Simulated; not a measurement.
# O6Ba2MoMn, PBE: a self-consistent calculation at fixed positions

Program: an electronic-structure code (development build), plane waves with its own PAW datasets. The cell is strained, with displaced atoms. It was generated, and needn't be a real material.

## Input

Lengths are in Å, energies in eV and positions fractional. Keys for the starting density, mixing and convergence are left out.

```yaml
crystal:
  lattice:
    - [-0.002479, 4.063154, 3.951061]
    - [4.027012, 0.028219, 3.920362]
    - [4.033726, 4.03917, 0.021505]
  atoms:
    - { symbol: O, position: [0.733016, 0.262234, 0.266584] }
    - { symbol: O, position: [0.261823, 0.738618, 0.271032] }
    - { symbol: O, position: [0.265464, 0.729595, 0.736626] }
    - { symbol: O, position: [0.749153, 0.25642, 0.730642] }
    - { symbol: O, position: [0.264521, 0.257619, 0.735922] }
    - { symbol: O, position: [0.741942, 0.740786, 0.260295] }
    - { symbol: Ba, position: [0.238512, 0.247066, 0.260256] }
    - { symbol: Ba, position: [0.754769, 0.744254, 0.740988] }
    - { symbol: Mo, position: [0.509515, 0.496765, 0.497109] }
    - { symbol: Mn, position: [0.985929, 0.998276, 0.017116] }
kpoints:
  mp_grid: { grid: [4, 4, 4], shift: [0.5, 0.5, 0.0] }
magnetization:
  spin_polarized: false
scf:
  occupations: { method: cold, width: 0.1218 }
  lower_state_search: "off"
hamiltonian:
  pseudopotentials: { kind: paw }
  xc: pbe
basis:
  ecutwfc: 420
```

## Result

- Free energy: -24165.6379 eV per cell, -2416.5638 eV per atom (its zero depends on the PAW datasets)
- Energy extrapolated to zero smearing: -24165.6455 eV per cell
- Valence electrons: 85
- k-points at the start of the run: 32
- Spin: not polarised

Electrons near each atom are the smooth valence density's integral over a sphere (radii in Å: O 0.95, Ba 1.40, Mo 1.40, Mn 1.40). The spheres may overlap, only waves up to 11 Å⁻¹ are summed, and the values aren't ionic charges.

| Atom | Electrons |
|---|---|
| O 1 | 5.75 |
| O 2 | 5.72 |
| O 3 | 5.72 |
| O 4 | 5.73 |
| O 5 | 5.73 |
| O 6 | 5.77 |
| Ba 7 | 7.45 |
| Ba 8 | 7.45 |
| Mo 9 | 14.11 |
| Mn 10 | 14.64 |

Long-wave Fourier components of the smooth valence density, as its integral over the cell times exp(-iG·r), in electrons:

| h k l | d, Å | Re | Im |
|---|---|---|---|
| 1 0 0 | 4.638 | 0.44 | 1.71 |
| 1 1 1 | 4.633 | -0.36 | 0.12 |
| 0 0 1 | 4.600 | -1.85 | -1.48 |
| 0 1 0 | 4.590 | -0.22 | -0.12 |
| 1 0 1 | 4.037 | 21.3 | -0.55 |
| 0 1 1 | 4.032 | 21.3 | -0.92 |
| 1 1 0 | 3.925 | 21.2 | 0.57 |
| 1 1 2 | 2.854 | 15.0 | -0.70 |
| 1 -1 0 | 2.851 | 14.8 | 0.57 |
| 2 1 1 | 2.833 | 14.6 | 1.56 |
| 1 0 -1 | 2.816 | 14.4 | 1.45 |
| 1 2 1 | 2.809 | 14.6 | -0.03 |
| 0 1 -1 | 2.796 | 14.4 | 1.56 |
| 2 1 2 | 2.437 | 4.08 | -0.02 |

This state isn't known to be the ground state.
